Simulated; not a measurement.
# Y2Ru4, a composed functional: a self-consistent calculation at fixed positions

Program: an electronic-structure code (development build), plane waves with its own PAW datasets. The cell is a known structure type with other elements put in, then strained and with its atoms displaced. It was generated, and needn't be a real material.

## Input

Lengths are in Å, energies in eV and positions fractional. Keys for the starting density, mixing and convergence are left out.

```yaml
crystal:
  lattice:
    - [0.001829, 3.711168, 3.737072]
    - [3.775735, -0.059906, 3.798807]
    - [3.687055, 3.684223, 0.028774]
  atoms:
    - { symbol: "Y", position: [0.004583, 0.011527, 0.934752] }
    - { symbol: "Y", position: [0.277556, 0.221317, 0.248267] }
    - { symbol: Ru, position: [0.62777, 0.598079, 0.600287] }
    - { symbol: Ru, position: [0.144117, 0.610026, 0.693002] }
    - { symbol: Ru, position: [0.62261, 0.611749, 0.156468] }
    - { symbol: Ru, position: [0.642003, 0.175707, 0.591726] }
kpoints:
  mp_grid: { grid: [4, 4, 4], shift: [0.0, 0.0, 0.0] }
magnetization:
  spin_polarized: false
scf:
  occupations: { method: tetrahedron }
  lower_state_search: "off"
hamiltonian:
  pseudopotentials: { kind: paw }
  xc: { exchange: rpw86, correlation: pbe }
basis:
  ecutwfc: 420
```

## Result

- Free energy: -31458.2497 eV per cell, -5243.0416 eV per atom (its zero depends on the PAW datasets)
- Valence electrons: 86
- k-points at the start of the run: 36
- Spin: not polarised

Electrons near each atom are the smooth valence density's integral over a sphere (radii in Å: Y 1.40, Ru 1.40). The spheres may overlap, only waves up to 11 Å⁻¹ are summed, and the values aren't ionic charges.

| Atom | Electrons |
|---|---|
| Y 1 | 9.17 |
| Y 2 | 9.14 |
| Ru 3 | 15.76 |
| Ru 4 | 15.54 |
| Ru 5 | 15.56 |
| Ru 6 | 15.67 |

Long-wave Fourier components of the smooth valence density, as its integral over the cell times exp(-iG·r), in electrons:

| h k l | d, Å | Re | Im |
|---|---|---|---|
| 0 1 0 | 4.396 | -14.9 | 4.17 |
| 1 1 1 | 4.303 | -19.1 | 2.11 |
| 1 0 0 | 4.301 | -11.5 | 9.88 |
| 0 0 1 | 4.259 | -10.9 | 10.9 |
| 1 1 0 | 3.753 | 7.90 | -1.49 |
| 0 1 1 | 3.729 | 2.21 | 2.01 |
| 1 0 1 | 3.727 | 10.4 | 1.85 |
| 1 2 1 | 2.678 | 10.4 | -0.76 |
| 1 -1 0 | 2.667 | 8.88 | -3.58 |
| 0 1 -1 | 2.655 | 8.68 | 4.97 |
| 2 1 1 | 2.633 | 9.83 | -0.73 |
| 1 0 -1 | 2.614 | 8.27 | -11.1 |
| 1 1 2 | 2.606 | 5.79 | -4.77 |
| 1 2 0 | 2.285 | 12.5 | 10.0 |

This state isn't known to be the ground state.
